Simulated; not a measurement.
# Rb6Pd3C6, PBE: a self-consistent calculation at fixed positions

Program: an electronic-structure code (development build), plane waves with its own PAW datasets. The cell is a slab in vacuum. It was generated, and needn't be a real material.

## Input

Lengths are in Å, energies in eV and positions fractional. Keys for the starting density, mixing and convergence are left out.

```yaml
crystal:
  lattice:
    - [5.317134, 0.0, 0.0]
    - [-0.032071, -5.26552, 0.0]
    - [0.0, 0.0, 29.66798843]
  atoms:
    - { symbol: Rb, position: [0.280198, 0.303893, 0.39237413] }
    - { symbol: Rb, position: [0.271515, 0.818452, 0.55118917] }
    - { symbol: Rb, position: [0.280483, 0.376408, 0.71349591] }
    - { symbol: Rb, position: [0.741508, 0.265027, 0.28650409] }
    - { symbol: Rb, position: [0.741489, 0.799366, 0.44635437] }
    - { symbol: Rb, position: [0.739972, 0.340271, 0.60396705] }
    - { symbol: Pd, position: [0.010903, 0.75725, 0.34177024], spin: 1.0 }
    - { symbol: Pd, position: [0.013589, 0.320613, 0.49803933], spin: 1.0 }
    - { symbol: Pd, position: [0.006105, 0.84425, 0.65751027], spin: 1.0 }
    - { symbol: C, position: [0.390845, 0.780298, 0.33705769] }
    - { symbol: C, position: [0.392228, 0.309645, 0.49994491] }
    - { symbol: C, position: [0.404794, 0.857285, 0.65744372] }
    - { symbol: C, position: [0.620922, 0.765173, 0.34053091] }
    - { symbol: C, position: [0.643802, 0.312272, 0.4993918] }
    - { symbol: C, position: [0.634603, 0.862626, 0.66053538] }
kpoints:
  mp_grid: { grid: [4, 4, 1], shift: [0.0, 0.5, 0.0] }
magnetization:
  spin_polarized: true
scf:
  occupations: { method: gaussian, width: 0.0216 }
hamiltonian:
  pseudopotentials: { kind: paw }
  xc: pbe
efield:
  axis: 3
  dipole_correction: true
  amplitude: 0.019
basis:
  ecutwfc: 420
```

## Result

- Free energy: -42026.6331 eV per cell, -2801.7755 eV per atom (its zero depends on the PAW datasets)
- Energy extrapolated to zero smearing: -42026.6331 eV per cell
- Valence electrons: 132
- k-points at the start of the run: 8
- Spin: collinear, with every site's spin moment under 0.01 μB

Electrons near each atom are the smooth valence density's integral over a sphere (radii in Å: Rb 1.40, Pd 1.40, C 1.06). The spheres may overlap, only waves up to 11 Å⁻¹ are summed, and the values aren't ionic charges.

| Atom | Electrons |
|---|---|
| Rb 1 | 7.48 |
| Rb 2 | 7.48 |
| Rb 3 | 7.45 |
| Rb 4 | 7.45 |
| Rb 5 | 7.48 |
| Rb 6 | 7.47 |
| Pd 7 | 17.47 |
| Pd 8 | 17.59 |
| Pd 9 | 17.47 |
| C 10 | 4.32 |
| C 11 | 4.09 |
| C 12 | 4.30 |
| C 13 | 4.31 |
| C 14 | 4.12 |
| C 15 | 4.36 |

Long-wave Fourier components of the smooth valence density, as its integral over the cell times exp(-iG·r), in electrons:

| h k l | d, Å | Re | Im |
|---|---|---|---|
| 0 0 1 | 29.668 | -89.1 | -0.63 |
| 0 0 2 | 14.834 | 6.95 | 0.61 |
| 0 0 3 | 9.889 | 32.9 | -0.10 |
| 0 0 4 | 7.417 | -8.48 | -0.07 |
| 0 0 5 | 5.934 | -33.9 | -0.50 |
| 1 0 0 | 5.317 | 27.1 | -1.35 |
| 0 1 0 | 5.266 | -0.70 | 9.70 |
| 1 0 1 | 5.234 | -11.3 | 0.38 |
| 1 0 -1 | 5.234 | -27.4 | 1.67 |
| 0 1 1 | 5.184 | 3.60 | 3.69 |
| 0 1 -1 | 5.184 | 1.24 | -6.57 |
| 1 0 2 | 5.005 | 2.26 | -0.09 |
| 1 0 -2 | 5.005 | 3.00 | -0.54 |
| 0 1 2 | 4.962 | -10.1 | -28.0 |

This state isn't known to be the ground state.
